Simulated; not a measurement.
# Ga2N2, a composed functional: a self-consistent calculation at fixed positions

Program: an electronic-structure code (development build), plane waves with its own PAW datasets. The cell is strained, with displaced atoms. It was generated, and needn't be a real material.

## Input

Lengths are in Å, energies in eV and positions fractional. Keys for the starting density, mixing and convergence are left out.

```yaml
crystal:
  lattice:
    - [1.513648, 2.761205, -0.073717]
    - [-1.585241, 2.802539, -0.052951]
    - [-0.033734, -0.118805, 5.215405]
  atoms:
    - { symbol: Ga, position: [0.16746, 0.412934, 0.982721] }
    - { symbol: Ga, position: [0.64745, 0.682965, 0.51885] }
    - { symbol: "N", position: [0.324771, 0.361927, 0.405632] }
    - { symbol: "N", position: [0.629565, 0.687409, 0.850181] }
kpoints:
  mp_grid: { grid: [7, 7, 4], shift: [0.0, 0.5, 0.5] }
magnetization:
  spin_polarized: false
scf:
  occupations: { method: fermi_dirac }
  lower_state_search: "off"
hamiltonian:
  pseudopotentials: { kind: paw }
  xc: { exchange: r2scan, correlation: pbe }
basis:
  ecutwfc: 500
```

## Result

- Free energy: -8349.4724 eV per cell, -2087.3681 eV per atom (its zero depends on the PAW datasets)
- Energy extrapolated to zero smearing: -8349.4724 eV per cell
- Valence electrons: 36
- k-points at the start of the run: 98
- Spin: not polarised

Electrons near each atom are the smooth valence density's integral over a sphere (radii in Å: Ga 1.40, N 1.02). The spheres may overlap, only waves up to 11 Å⁻¹ are summed, and the values aren't ionic charges.

| Atom | Electrons |
|---|---|
| Ga 1 | 13.18 |
| Ga 2 | 13.56 |
| N 3 | 5.04 |
| N 4 | 5.43 |

Long-wave Fourier components of the smooth valence density, as its integral over the cell times exp(-iG·r), in electrons:

| h k l | d, Å | Re | Im |
|---|---|---|---|
| 0 0 1 | 5.211 | -1.13 | 3.63 |
| 1 1 0 | 2.779 | -14.4 | -3.39 |
| 0 1 0 | 2.737 | -14.2 | 3.97 |
| 1 0 0 | 2.676 | -4.59 | -1.01 |
| 0 0 2 | 2.606 | 16.5 | 5.75 |
| 1 1 -1 | 2.500 | -7.10 | 8.72 |
| 0 1 -1 | 2.433 | 1.14 | -7.01 |
| 1 0 -1 | 2.414 | 11.7 | -8.85 |
| 0 1 1 | 2.413 | -6.43 | -9.01 |
| 1 1 1 | 2.407 | 1.10 | 5.49 |
| 1 0 1 | 2.348 | 5.40 | -10.7 |
| 1 1 -2 | 1.946 | -7.10 | 0.65 |
| 1 0 -2 | 1.899 | -3.29 | -1.22 |
| 0 1 -2 | 1.897 | -10.3 | 3.85 |

This state isn't known to be the ground state.
